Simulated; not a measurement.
# BiSb, a composed functional: a self-consistent calculation at fixed positions

Program: an electronic-structure code (development build), plane waves with its own PAW datasets. The cell is a known structure type with other elements put in, at an estimated volume. It was generated, and needn't be a real material.

## Input

Lengths are in Å, energies in eV and positions fractional. Keys for the starting density, mixing and convergence are left out.

```yaml
crystal:
  lattice:
    - [0.0, 3.168447, 3.168447]
    - [3.168447, 0.0, 3.168447]
    - [3.168447, 3.168447, 0.0]
  atoms:
    - { symbol: Bi, position: [0.0, 0.0, 0.0] }
    - { symbol: Sb, position: [0.5, 0.5, 0.5] }
kpoints:
  mp_grid: { grid: [5, 5, 5], shift: [0.0, 0.0, 0.0] }
magnetization:
  spin_polarized: false
scf:
  occupations: { method: fermi_dirac }
  lower_state_search: "off"
hamiltonian:
  pseudopotentials: { kind: paw }
  xc: { exchange: { slater: 0.9, b88: 0.1 }, correlation: pbe }
basis:
  ecutwfc: 420
```

## Result

- Free energy: -18333.5397 eV per cell, -9166.7698 eV per atom (its zero depends on the PAW datasets)
- Energy extrapolated to zero smearing: -18333.5250 eV per cell
- Valence electrons: 30
- k-points at the start of the run: 10
- Spin: not polarised

Electrons near each atom are the smooth valence density's integral over a sphere (radii in Å: Bi 1.40, Sb 1.40). The spheres may overlap, only waves up to 11 Å⁻¹ are summed, and the values aren't ionic charges.

| Atom | Electrons |
|---|---|
| Bi 1 | 12.74 |
| Sb 2 | 13.00 |

Long-wave Fourier components of the smooth valence density, as its integral over the cell times exp(-iG·r), in electrons:

| h k l | d, Å | Re | Im |
|---|---|---|---|
| 0 1 0 | 3.659 | -0.78 | 0.00 |
| 1 0 0 | 3.659 | -0.78 | 0.00 |
| 0 0 1 | 3.659 | -0.78 | 0.00 |
| 1 1 1 | 3.659 | -0.78 | 0.00 |
| 0 1 1 | 3.168 | 17.5 | 0.00 |
| 1 0 1 | 3.168 | 17.5 | 0.00 |
| 1 1 0 | 3.168 | 17.5 | 0.00 |
| 1 -1 0 | 2.240 | 12.0 | 0.00 |
| 0 1 -1 | 2.240 | 12.0 | 0.00 |
| 1 0 -1 | 2.240 | 12.0 | 0.00 |
| 1 2 1 | 2.240 | 12.0 | 0.00 |
| 2 1 1 | 2.240 | 12.0 | 0.00 |
| 1 1 2 | 2.240 | 12.0 | 0.00 |
| 0 2 1 | 1.911 | -1.51 | 0.00 |

This state isn't known to be the ground state.
